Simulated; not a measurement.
# CuAg5Te4Rb2, RPBE: a self-consistent calculation at fixed positions

Program: an electronic-structure code (development build), plane waves with its own PAW datasets. The cell is a crystal's, with a point defect. It was generated, and needn't be a real material.

## Input

Lengths are in Å, energies in eV and positions fractional. Keys for the starting density, mixing and convergence are left out.

```yaml
crystal:
  lattice:
    - [0.092215, 4.656236, 0.012618]
    - [8.747453, -2.152896, -0.172145]
    - [3.754772, 0.048591, -8.628186]
  atoms:
    - { symbol: Cu, position: [0.779101, 0.398628, 0.533806] }
    - { symbol: Ag, position: [0.250586, 0.670057, 0.416726] }
    - { symbol: Te, position: [0.571835, 0.058128, 0.756017] }
    - { symbol: Te, position: [0.483036, 0.941537, 0.264266] }
    - { symbol: Te, position: [0.122553, 0.385302, 0.310283] }
    - { symbol: Te, position: [0.741359, 0.609503, 0.709287] }
    - { symbol: Ag, position: [0.152039, 0.127538, 0.606269] }
    - { symbol: Ag, position: [0.970452, 0.887622, 0.369632] }
    - { symbol: Rb, position: [0.158061, 0.250234, 0.934117] }
    - { symbol: Rb, position: [0.872173, 0.750904, 0.031358] }
    - { symbol: Ag, position: [0.590601, 0.149098, 0.41559] }
    - { symbol: Ag, position: [0.34043, 0.809213, 0.629697] }
kpoints:
  mp_grid: { grid: [4, 3, 2], shift: [0.5, 0.0, 0.5] }
magnetization:
  spin_polarized: false
scf:
  occupations: { method: cold, width: 0.0528 }
  lower_state_search: "off"
hamiltonian:
  pseudopotentials: { kind: paw }
  xc: rpbe
basis:
  ecutwfc: 420
```

## Result

- Free energy: -79127.9684 eV per cell, -6593.9974 eV per atom (its zero depends on the PAW datasets)
- Energy extrapolated to zero smearing: -79127.9684 eV per cell
- Valence electrons: 196
- k-points at the start of the run: 12
- Spin: not polarised

Electrons near each atom are the smooth valence density's integral over a sphere (radii in Å: Cu 1.40, Ag 1.40, Te 1.40, Rb 1.40). The spheres may overlap, only waves up to 11 Å⁻¹ are summed, and the values aren't ionic charges.

| Atom | Electrons |
|---|---|
| Cu 1 | 18.21 |
| Ag 2 | 18.38 |
| Te 3 | 14.25 |
| Te 4 | 14.57 |
| Te 5 | 14.13 |
| Te 6 | 14.11 |
| Ag 7 | 18.21 |
| Ag 8 | 18.33 |
| Rb 9 | 7.46 |
| Rb 10 | 7.47 |
| Ag 11 | 18.12 |
| Ag 12 | 18.07 |

Long-wave Fourier components of the smooth valence density, as its integral over the cell times exp(-iG·r), in electrons:

| h k l | d, Å | Re | Im |
|---|---|---|---|
| 0 0 1 | 8.556 | -82.6 | -0.81 |
| 0 1 0 | 7.992 | 24.8 | 5.46 |
| 0 1 1 | 7.638 | -0.30 | -1.04 |
| 0 1 -1 | 4.910 | -7.46 | 3.58 |
| 0 1 2 | 4.665 | -13.4 | -8.07 |
| 1 0 0 | 4.515 | -1.95 | -6.71 |
| 1 -1 0 | 4.422 | -34.1 | -10.0 |
| 0 2 1 | 4.388 | 35.0 | -2.53 |
| 0 0 2 | 4.278 | -2.20 | 12.5 |
| 1 0 1 | 4.190 | -9.60 | -4.34 |
| 1 -1 -1 | 4.139 | 15.6 | 1.31 |
| 0 2 0 | 3.996 | -6.84 | -1.16 |
| 1 0 -1 | 3.822 | 11.0 | 17.3 |
| 0 2 2 | 3.819 | -33.0 | -1.22 |

This state isn't known to be the ground state.
